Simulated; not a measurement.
# Rb4Se6Ge2, PBE: a self-consistent calculation at fixed positions

Program: an electronic-structure code (development build), plane waves with its own PAW datasets. The cell is a slab in vacuum. It was generated, and needn't be a real material.

## Input

Lengths are in Å, energies in eV and positions fractional. Keys for the starting density, mixing and convergence are left out.

```yaml
crystal:
  lattice:
    - [6.889649, 0.0, 0.0]
    - [3.273055, 6.54686, 0.0]
    - [0.0, 0.0, 23.92609768]
  atoms:
    - { symbol: Rb, position: [0.065486, 0.362824, 0.43829804] }
    - { symbol: Rb, position: [0.566973, 0.358867, 0.55331917] }
    - { symbol: Se, position: [0.858065, 0.772831, 0.35526061] }
    - { symbol: Se, position: [0.787495, 0.951885, 0.64473939] }
    - { symbol: Ge, position: [0.757907, 0.998793, 0.4310567] }
    - { symbol: Ge, position: [0.899434, 0.74794, 0.57015736] }
    - { symbol: Se, position: [0.122428, 0.846426, 0.49670806] }
    - { symbol: Se, position: [0.525596, 0.876305, 0.49903803] }
    - { symbol: Rb, position: [0.376697, 0.756555, 0.37886756] }
    - { symbol: Rb, position: [0.282743, 0.939029, 0.62381399] }
    - { symbol: Se, position: [0.600799, 0.296561, 0.42510336] }
    - { symbol: Se, position: [0.059473, 0.435656, 0.57808842] }
kpoints:
  mp_grid: { grid: [3, 3, 1], shift: [0.5, 0.5, 0.0] }
magnetization:
  spin_polarized: false
scf:
  occupations: { method: fermi_dirac }
  lower_state_search: "off"
hamiltonian:
  pseudopotentials: { kind: paw }
  xc: pbe
efield:
  axis: 3
  dipole_correction: true
  amplitude: 0.123
basis:
  ecutwfc: 420
```

## Result

- Free energy: -54480.5780 eV per cell, -4540.0482 eV per atom (its zero depends on the PAW datasets)
- Energy extrapolated to zero smearing: -54480.5761 eV per cell
- Valence electrons: 160
- k-points at the start of the run: 5
- Spin: not polarised

Electrons near each atom are the smooth valence density's integral over a sphere (radii in Å: Rb 1.40, Se 1.40, Ge 1.40). The spheres may overlap, only waves up to 11 Å⁻¹ are summed, and the values aren't ionic charges.

| Atom | Electrons |
|---|---|
| Rb 1 | 7.45 |
| Rb 2 | 7.48 |
| Se 3 | 15.00 |
| Se 4 | 15.07 |
| Ge 5 | 13.44 |
| Ge 6 | 13.33 |
| Se 7 | 14.95 |
| Se 8 | 14.91 |
| Rb 9 | 7.47 |
| Rb 10 | 7.45 |
| Se 11 | 15.51 |
| Se 12 | 15.32 |

Long-wave Fourier components of the smooth valence density, as its integral over the cell times exp(-iG·r), in electrons:

| h k l | d, Å | Re | Im |
|---|---|---|---|
| 0 0 1 | 23.926 | -134 | -0.43 |
| 0 0 2 | 11.963 | 72.0 | 1.02 |
| 0 0 3 | 7.975 | -9.94 | -1.82 |
| 0 1 0 | 6.547 | 27.4 | 33.0 |
| 0 1 1 | 6.315 | -18.2 | -20.4 |
| 0 1 -1 | 6.315 | -22.8 | -28.6 |
| 1 0 0 | 6.162 | 14.8 | 29.2 |
| 1 1 0 | 6.031 | -12.5 | 38.3 |
| 0 0 4 | 5.981 | -23.2 | 2.62 |
| 1 0 1 | 5.968 | -4.64 | -11.4 |
| 1 0 -1 | 5.968 | -15.7 | -29.4 |
| 1 1 1 | 5.848 | 9.89 | -35.4 |
| 1 1 -1 | 5.848 | 7.49 | -22.2 |
| 0 1 2 | 5.743 | 7.42 | 5.85 |

This state isn't known to be the ground state.
